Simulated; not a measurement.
# CePb3, a composed functional: a self-consistent calculation at fixed positions

Program: an electronic-structure code (development build), plane waves with its own PAW datasets. The cell matches entry 1525520 of the Crystallography Open Database, at 1.038 times its volume per atom.

## Input

Lengths are in Å, energies in eV and positions fractional. Keys for the starting density, mixing and convergence are left out.

```yaml
crystal:
  lattice:
    - [4.935744, 0.0, 0.0]
    - [0.0, 4.935744, 0.0]
    - [0.0, 0.0, 4.935744]
  atoms:
    - { symbol: Ce, position: [0.0, 0.0, 0.0] }
    - { symbol: Pb, position: [0.0, 0.5, 0.5] }
    - { symbol: Pb, position: [0.5, 0.0, 0.5] }
    - { symbol: Pb, position: [0.5, 0.5, 0.0] }
kpoints:
  mp_grid: { grid: [2, 2, 2], shift: [0, 0, 0] }
magnetization:
  spin_polarized: false
scf:
  occupations: { method: fermi_dirac, width: 0.0142 }
hamiltonian:
  pseudopotentials: { kind: paw }
  xc: { preset: r2scan0, exx: 0.342 }
basis:
  ecutwfc: 500
```

## Result

The hybrid ran on the mesh above. Its free energy and density were then corrected to a 4×4×4 mesh, by adding the change that an r2SCAN run showed between the two meshes.

- Free energy: -42341.0793 eV per cell, -10585.2698 eV per atom (its zero depends on the PAW datasets)
- Valence electrons: 54
- Spin: not polarised

Electrons near each atom are the smooth valence density's integral over a sphere (radii in Å: Ce 1.40, Pb 1.40). The spheres may overlap, only waves up to 11 Å⁻¹ are summed, and the values aren't ionic charges.

| Atom | Electrons |
|---|---|
| Ce 1 | 9.18 |
| Pb 2 | 12.03 |
| Pb 3 | 12.04 |
| Pb 4 | 12.03 |

Long-wave Fourier components of the smooth valence density, as its integral over the cell times exp(-iG·r), in electrons:

| h k l | d, Å | Re | Im |
|---|---|---|---|
| 0 0 1 | 4.936 | -2.82 | 0.00 |
| 0 1 0 | 4.936 | -2.81 | 0.00 |
| 1 0 0 | 4.936 | -2.82 | 0.00 |
| 0 1 1 | 3.490 | -3.14 | 0.00 |
| 0 1 -1 | 3.490 | -3.14 | 0.00 |
| 1 0 1 | 3.490 | -3.10 | 0.00 |
| 1 0 -1 | 3.490 | -3.10 | 0.00 |
| 1 1 0 | 3.490 | -3.14 | 0.00 |
| 1 -1 0 | 3.490 | -3.14 | 0.00 |
| 1 1 1 | 2.850 | 25.3 | 0.00 |
| 1 1 -1 | 2.850 | 25.3 | 0.00 |
| 1 -1 1 | 2.850 | 25.3 | 0.00 |
| 1 -1 -1 | 2.850 | 25.3 | 0.00 |
| 0 0 2 | 2.468 | 20.7 | 0.00 |

A later search on this cell and these settings reached a lower state, so the state above isn't the ground state.
